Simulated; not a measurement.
# Ni2F4, PBEsol +U: a self-consistent calculation at fixed positions

Program: an electronic-structure code (development build), plane waves with its own PAW datasets. The cell is a known structure type with other elements put in, at an estimated volume. It was generated, and needn't be a real material.

## Input

Lengths are in Å, energies in eV and positions fractional. Keys for the starting density, mixing and convergence are left out.

```yaml
crystal:
  lattice:
    - [4.62509944, 0.0, 0.0]
    - [0.0, 4.62509944, 0.0]
    - [0.0, 0.0, 3.04031687]
  atoms:
    - { symbol: Ni, position: [0.0, 0.0, 0.0], spin: 2.0 }
    - { symbol: Ni, position: [0.5, 0.5, 0.5], spin: -2.0 }
    - { symbol: F, position: [0.304, 0.304, 0.0] }
    - { symbol: F, position: [0.696, 0.696, 0.0] }
    - { symbol: F, position: [0.804, 0.196, 0.5] }
    - { symbol: F, position: [0.196, 0.804, 0.5] }
kpoints:
  mp_grid: { grid: [4, 4, 6], shift: [0.5, 0.5, 0.5] }
magnetization:
  spin_polarized: true
scf:
  occupations: { method: fermi_dirac }
hamiltonian:
  pseudopotentials: { kind: paw }
  xc: pbesol
  hubbard:
    projectors: all-electron-ortho-atomic
    sites: [{ species: Ni, l: d, u_eff: 4.14 }]
basis:
  ecutwfc: 420
```

## Result

- Free energy: -14809.1617 eV per cell, -2468.1936 eV per atom (its zero depends on the PAW datasets)
- Energy extrapolated to zero smearing: -14809.1617 eV per cell
- Valence electrons: 64
- k-points at the start of the run: 18
- Spin: collinear
- Total spin moment of the cell: about 0.0 μB

Electrons near each atom are the smooth valence density's integral over a sphere (radii in Å: Ni 1.38, F 0.96). The spheres may overlap, only waves up to 11 Å⁻¹ are summed, and the values aren't ionic charges. The spin moments are the program's own, from other spheres that don't overlap.

| Atom | Electrons | Spin moment, μB |
|---|---|---|
| Ni 1 | 17.71 | 1.70 |
| Ni 2 | 17.71 | -1.70 |
| F 3 | 6.73 | -0.03 |
| F 4 | 6.73 | -0.03 |
| F 5 | 6.73 | 0.03 |
| F 6 | 6.73 | 0.03 |

Long-wave Fourier components of the smooth valence density, as its integral over the cell times exp(-iG·r), in electrons:

| h k l | d, Å | Re | Im |
|---|---|---|---|
| 1 1 0 | 3.270 | 30.2 | 0.00 |
| 1 -1 0 | 3.270 | 30.2 | 0.00 |
| 0 1 1 | 2.541 | 18.1 | 0.00 |
| 0 1 -1 | 2.541 | 18.1 | 0.00 |
| 1 0 1 | 2.541 | 18.1 | 0.00 |
| 1 0 -1 | 2.541 | 18.1 | 0.00 |
| 0 2 0 | 2.312 | 9.11 | 0.00 |
| 2 0 0 | 2.312 | 9.11 | 0.00 |
| 1 1 1 | 2.227 | -15.7 | 0.00 |
| 1 1 -1 | 2.227 | -15.7 | 0.00 |
| 1 -1 1 | 2.227 | 15.7 | 0.00 |
| 1 -1 -1 | 2.227 | 15.7 | 0.00 |
| 1 2 0 | 2.068 | 9.75 | 0.00 |
| 1 -2 0 | 2.068 | -9.75 | 0.00 |

This state isn't known to be the ground state.
